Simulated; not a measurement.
# Sr2Se2Br2, a composed functional: a self-consistent calculation at fixed positions

Program: an electronic-structure code (development build), plane waves with its own PAW datasets. The cell is a known structure type with other elements put in, at an estimated volume, with no exact symmetry. It was generated, and needn't be a real material.

## Input

Lengths are in Å, energies in eV and positions fractional. Keys for the starting density, mixing and convergence are left out.

```yaml
crystal:
  lattice:
    - [4.51581462, 0.07045793, 0.06438088]
    - [0.07045793, 4.51735402, -0.03627705]
    - [0.10857038, -0.06117624, 7.86754906]
  atoms:
    - { symbol: Sr, position: [0.242022, 0.274845, 0.172309] }
    - { symbol: Sr, position: [0.759794, 0.675821, 0.841355] }
    - { symbol: Se, position: [0.753182, 0.241915, 0.031001] }
    - { symbol: Se, position: [0.301166, 0.759296, 0.01219] }
    - { symbol: Br, position: [0.203858, 0.139524, 0.647318] }
    - { symbol: Br, position: [0.793022, 0.802223, 0.332593] }
kpoints:
  mp_grid: { grid: [4, 4, 3], shift: [0.5, 0.5, 0.5] }
magnetization:
  spin_polarized: false
scf:
  occupations: { method: fermi_dirac }
  lower_state_search: "off"
hamiltonian:
  pseudopotentials: { kind: paw }
  xc:
    exchange: { pbe: { weight: 1.0, kappa: 1.268, mu: 0.201 } }
    correlation: { pbe: { weight: 1.0, beta: 0.0809 } }
basis:
  ecutwfc: 420
```

## Result

- Free energy: -23536.6568 eV per cell, -3922.7761 eV per atom (its zero depends on the PAW datasets)
- Energy extrapolated to zero smearing: -23536.5730 eV per cell
- Valence electrons: 66
- k-points at the start of the run: 24
- Spin: not polarised

Electrons near each atom are the smooth valence density's integral over a sphere (radii in Å: Sr 1.40, Se 1.40, Br 1.40). The spheres may overlap, only waves up to 11 Å⁻¹ are summed, and the values aren't ionic charges.

| Atom | Electrons |
|---|---|
| Sr 1 | 8.51 |
| Sr 2 | 8.38 |
| Se 3 | 15.34 |
| Se 4 | 15.32 |
| Br 5 | 6.04 |
| Br 6 | 6.04 |

Long-wave Fourier components of the smooth valence density, as its integral over the cell times exp(-iG·r), in electrons:

| h k l | d, Å | Re | Im |
|---|---|---|---|
| 0 0 1 | 7.864 | 31.7 | -4.86 |
| 0 1 0 | 4.515 | 2.02 | 0.16 |
| 1 0 0 | 4.513 | -0.49 | 0.62 |
| 1 0 1 | 3.963 | -6.79 | 1.59 |
| 0 1 -1 | 3.944 | 2.23 | 0.90 |
| 0 0 2 | 3.932 | 15.0 | -6.67 |
| 0 1 1 | 3.888 | -8.11 | -0.35 |
| 1 0 -1 | 3.867 | -2.58 | 0.98 |
| 1 1 0 | 3.243 | 7.91 | -6.26 |
| 1 -1 0 | 3.143 | -7.17 | 1.22 |
| 1 1 1 | 3.008 | 23.5 | -5.50 |
| 1 0 2 | 3.007 | -14.9 | 0.29 |
| 0 1 -2 | 2.990 | 15.9 | 3.37 |
| 1 1 -1 | 2.989 | 13.4 | -2.26 |

This state isn't known to be the ground state.
